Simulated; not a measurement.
# Pb2SrSb2, a composed functional: a self-consistent calculation at fixed positions

Program: an electronic-structure code (development build), plane waves with its own PAW datasets. The cell is a known structure type with other elements put in, at an estimated volume. It was generated, and needn't be a real material.

## Input

Lengths are in Å, energies in eV and positions fractional. Keys for the starting density, mixing and convergence are left out.

```yaml
crystal:
  lattice:
    - [0.0, 4.752033, 0.0]
    - [4.752033, 0.0, 0.0]
    - [2.376016, 2.376016, -5.961351]
  atoms:
    - { symbol: Pb, position: [0.378, 0.378, 0.244] }
    - { symbol: Pb, position: [0.622, 0.622, 0.756] }
    - { symbol: Sr, position: [0.0, 0.0, 0.0] }
    - { symbol: Sb, position: [0.75, 0.25, 0.5] }
    - { symbol: Sb, position: [0.25, 0.75, 0.5] }
kpoints:
  mp_grid: { grid: [4, 4, 3], shift: [0.5, 0.5, 0.0] }
magnetization:
  spin_polarized: false
scf:
  occupations: { method: fermi_dirac }
  lower_state_search: "off"
hamiltonian:
  pseudopotentials: { kind: paw }
  xc: { exchange: r2scan, correlation: pbesol }
basis:
  ecutwfc: 500
```

## Result

- Free energy: -40447.5137 eV per cell, -8089.5027 eV per atom (its zero depends on the PAW datasets)
- Energy extrapolated to zero smearing: -40447.4586 eV per cell
- Valence electrons: 68
- k-points at the start of the run: 16
- Spin: not polarised

Electrons near each atom are the smooth valence density's integral over a sphere (radii in Å: Pb 1.40, Sr 1.40, Sb 1.40). The spheres may overlap, only waves up to 11 Å⁻¹ are summed, and the values aren't ionic charges.

| Atom | Electrons |
|---|---|
| Pb 1 | 12.32 |
| Pb 2 | 12.32 |
| Sr 3 | 7.98 |
| Sb 4 | 13.32 |
| Sb 5 | 13.32 |

Long-wave Fourier components of the smooth valence density, as its integral over the cell times exp(-iG·r), in electrons:

| h k l | d, Å | Re | Im |
|---|---|---|---|
| 0 0 1 | 5.961 | -17.1 | 0.00 |
| 0 1 0 | 4.414 | -8.25 | 0.00 |
| 0 1 1 | 4.414 | -8.25 | 0.00 |
| 1 0 0 | 4.414 | -8.25 | 0.00 |
| 1 0 1 | 4.414 | -8.25 | 0.00 |
| 1 -1 0 | 3.360 | 2.44 | 0.00 |
| 1 1 1 | 3.360 | 2.44 | 0.00 |
| 0 1 2 | 3.049 | 14.8 | 0.00 |
| 0 1 -1 | 3.049 | 14.8 | 0.00 |
| 1 0 2 | 3.049 | 14.8 | 0.00 |
| 1 0 -1 | 3.049 | 14.8 | 0.00 |
| 0 0 2 | 2.981 | 7.25 | 0.00 |
| 1 1 2 | 2.927 | 22.4 | 0.00 |
| 1 -1 1 | 2.927 | 22.4 | 0.00 |

This state isn't known to be the ground state.
